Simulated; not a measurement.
# Bi4Br2Au2, revPBE: a self-consistent calculation at fixed positions

Program: an electronic-structure code (development build), plane waves with its own PAW datasets. The cell is a known structure type with other elements put in, at an estimated volume. It was generated, and needn't be a real material.

## Input

Lengths are in Å, energies in eV and positions fractional. Keys for the starting density, mixing and convergence are left out.

```yaml
crystal:
  lattice:
    - [4.546716, 0.0, 0.0]
    - [0.0, 4.546716, 0.0]
    - [0.0, 0.0, 9.740564]
  atoms:
    - { symbol: Bi, position: [0.25, 0.25, 0.8174] }
    - { symbol: Bi, position: [0.75, 0.75, 0.1826] }
    - { symbol: Br, position: [0.75, 0.75, 0.7617] }
    - { symbol: Br, position: [0.25, 0.25, 0.2383] }
    - { symbol: Bi, position: [0.75, 0.25, 0.5] }
    - { symbol: Bi, position: [0.25, 0.75, 0.5] }
    - { symbol: Au, position: [0.75, 0.25, 0.0] }
    - { symbol: Au, position: [0.25, 0.75, 0.0] }
kpoints:
  mp_grid: { grid: [4, 4, 2], shift: [0.0, 0.0, 0.0] }
magnetization:
  spin_polarized: false
scf:
  occupations: { method: fermi_dirac }
  lower_state_search: "off"
hamiltonian:
  pseudopotentials: { kind: paw }
  xc: revpbe
basis:
  ecutwfc: 420
```

## Result

- Free energy: -81522.6690 eV per cell, -10190.3336 eV per atom (its zero depends on the PAW datasets)
- Energy extrapolated to zero smearing: -81522.5803 eV per cell
- Valence electrons: 112
- k-points at the start of the run: 12
- Spin: not polarised

Electrons near each atom are the smooth valence density's integral over a sphere (radii in Å: Bi 1.40, Br 1.40, Au 1.40). The spheres may overlap, only waves up to 11 Å⁻¹ are summed, and the values aren't ionic charges.

| Atom | Electrons |
|---|---|
| Bi 1 | 12.74 |
| Bi 2 | 12.74 |
| Br 3 | 6.05 |
| Br 4 | 6.05 |
| Bi 5 | 12.75 |
| Bi 6 | 12.75 |
| Au 7 | 17.84 |
| Au 8 | 17.84 |

Long-wave Fourier components of the smooth valence density, as its integral over the cell times exp(-iG·r), in electrons:

| h k l | d, Å | Re | Im |
|---|---|---|---|
| 0 0 1 | 9.741 | 20.6 | 0.00 |
| 0 0 2 | 4.870 | 29.2 | 0.00 |
| 0 1 1 | 4.120 | 10.0 | 0.00 |
| 0 1 -1 | 4.120 | -10.0 | 0.00 |
| 1 0 1 | 4.120 | 10.0 | 0.00 |
| 1 0 -1 | 4.120 | -10.0 | 0.00 |
| 0 1 2 | 3.324 | 12.0 | 0.00 |
| 0 1 -2 | 3.324 | -12.0 | 0.00 |
| 1 0 2 | 3.324 | 12.0 | 0.00 |
| 1 0 -2 | 3.324 | -12.0 | 0.00 |
| 0 0 3 | 3.247 | -9.65 | 0.00 |
| 1 1 0 | 3.215 | 18.3 | 0.00 |
| 1 -1 0 | 3.215 | -18.3 | 0.00 |
| 1 1 1 | 3.053 | 0.86 | 0.00 |

This state isn't known to be the ground state.
